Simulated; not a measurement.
# Te2Na4, a composed functional: a self-consistent calculation at fixed positions

Program: an electronic-structure code (development build), plane waves with its own PAW datasets. The cell is a crystal's, with a point defect. It was generated, and needn't be a real material.

## Input

Lengths are in Å, energies in eV and positions fractional. Keys for the starting density, mixing and convergence are left out.

```yaml
crystal:
  lattice:
    - [-3.598351, 0.090982, 3.776902]
    - [3.624784, -0.0053, 3.803335]
    - [-0.096282, 7.54756, 0.085682]
  atoms:
    - { symbol: Te, position: [0.007794, 0.997496, 0.991551] }
    - { symbol: Na, position: [0.498842, 0.494724, 0.505953] }
    - { symbol: Na, position: [0.999948, 0.508801, 0.238134] }
    - { symbol: Na, position: [0.521971, 0.993287, 0.746707] }
    - { symbol: Te, position: [0.000372, 0.497077, 0.743081] }
    - { symbol: Na, position: [0.500425, 0.008158, 0.257003] }
kpoints:
  mp_grid: { grid: [2, 2, 2], shift: [0, 0, 0] }
magnetization:
  spin_polarized: false
scf:
  occupations: { method: fermi_dirac }
hamiltonian:
  pseudopotentials: { kind: paw }
  xc:
    exchange: hjs_pbesol
    correlation: pbesol
    exx: { coeff: 0.296, omega: 0.16 }
basis:
  ecutwfc: 420
```

## Result

The hybrid ran on the mesh above. Its free energy and density were then corrected to a 4×4×3 mesh, by adding the change that a PBEsol run showed between the two meshes.

- Free energy: -19784.5896 eV per cell, -3297.4316 eV per atom (its zero depends on the PAW datasets)
- Valence electrons: 68
- k-points at the start of the run: 8
- Spin: not polarised

Electrons near each atom are the smooth valence density's integral over a sphere (radii in Å: Te 1.40, Na 1.40). The spheres may overlap, only waves up to 11 Å⁻¹ are summed, and the values aren't ionic charges.

| Atom | Electrons |
|---|---|
| Te 1 | 14.08 |
| Na 2 | 8.28 |
| Na 3 | 8.22 |
| Na 4 | 8.17 |
| Te 5 | 14.02 |
| Na 6 | 8.21 |

Long-wave Fourier components of the smooth valence density, as its integral over the cell times exp(-iG·r), in electrons:

| h k l | d, Å | Re | Im |
|---|---|---|---|
| 0 0 1 | 7.544 | 5.71 | 7.38 |
| 0 1 0 | 5.248 | 0.02 | 0.07 |
| 1 0 0 | 5.208 | 11.0 | 0.37 |
| 1 0 1 | 4.357 | 19.1 | 4.47 |
| 0 1 -1 | 4.315 | 19.2 | 4.92 |
| 0 1 1 | 4.301 | 19.0 | -3.92 |
| 1 0 -1 | 4.218 | 20.7 | -5.41 |
| 1 1 0 | 3.789 | -14.3 | 1.21 |
| 0 0 2 | 3.772 | -14.2 | -1.27 |
| 1 -1 0 | 3.611 | -14.0 | -0.13 |
| 1 1 1 | 3.418 | 4.10 | -3.26 |
| 1 1 -1 | 3.356 | 3.46 | 1.92 |
| 1 -1 1 | 3.291 | 1.44 | -2.85 |
| 1 -1 -1 | 3.224 | 5.52 | 1.70 |

This state isn't known to be the ground state.
